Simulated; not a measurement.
# K2HgO2, HSE06: a self-consistent calculation at fixed positions

Program: an electronic-structure code (development build), plane waves with its own PAW datasets. The cell matches entry 1537420 of the Crystallography Open Database, at 0.976 times its volume per atom.

## Input

Lengths are in Å, energies in eV and positions fractional. Keys for the starting density, mixing and convergence are left out.

```yaml
crystal:
  lattice:
    - [0.0, 3.895719, 0.0]
    - [3.895719, 0.0, 0.0]
    - [1.947859, 1.947859, -6.882965]
  atoms:
    - { symbol: K, position: [0.331, 0.331, 0.338] }
    - { symbol: K, position: [0.669, 0.669, 0.662] }
    - { symbol: Hg, position: [0.0, 0.0, 0.0] }
    - { symbol: O, position: [0.141, 0.141, 0.718] }
    - { symbol: O, position: [0.859, 0.859, 0.282] }
kpoints:
  mp_grid: { grid: [3, 3, 2], shift: [0, 0, 0] }
magnetization:
  spin_polarized: false
scf:
  occupations: { method: gaussian, width: 0.0505 }
hamiltonian:
  pseudopotentials: { kind: paw }
  xc: hse06
basis:
  ecutwfc: 420
```

## Result

The hybrid ran on the mesh above. Its free energy and density were then corrected to a 5×5×3 mesh, by adding the change that a PBE run showed between the two meshes.

- Free energy: -18028.5705 eV per cell, -3605.7141 eV per atom (its zero depends on the PAW datasets)
- Valence electrons: 50
- k-points at the start of the run: 8
- Spin: not polarised

Electrons near each atom are the smooth valence density's integral over a sphere (radii in Å: K 1.40, Hg 1.40, O 0.95). The spheres may overlap, only waves up to 11 Å⁻¹ are summed, and the values aren't ionic charges.

| Atom | Electrons |
|---|---|
| K 1 | 7.89 |
| K 2 | 7.89 |
| Hg 3 | 18.97 |
| O 4 | 5.65 |
| O 5 | 5.65 |

Long-wave Fourier components of the smooth valence density, as its integral over the cell times exp(-iG·r), in electrons:

| h k l | d, Å | Re | Im |
|---|---|---|---|
| 0 0 1 | 6.883 | 7.40 | 0.00 |
| 0 1 0 | 3.748 | 15.2 | 0.00 |
| 0 1 1 | 3.748 | 15.2 | 0.00 |
| 1 0 0 | 3.748 | 15.2 | 0.00 |
| 1 0 1 | 3.748 | 15.2 | 0.00 |
| 0 0 2 | 3.442 | -0.68 | 0.00 |
| 0 1 2 | 2.970 | 14.4 | 0.00 |
| 0 1 -1 | 2.970 | 14.4 | 0.00 |
| 1 0 2 | 2.970 | 14.4 | 0.00 |
| 1 0 -1 | 2.970 | 14.4 | 0.00 |
| 1 1 1 | 2.755 | 29.3 | 0.00 |
| 1 -1 0 | 2.755 | 29.3 | 0.00 |
| 1 1 0 | 2.558 | 4.56 | 0.00 |
| 1 -1 1 | 2.558 | 4.56 | 0.00 |

This state isn't known to be the ground state.
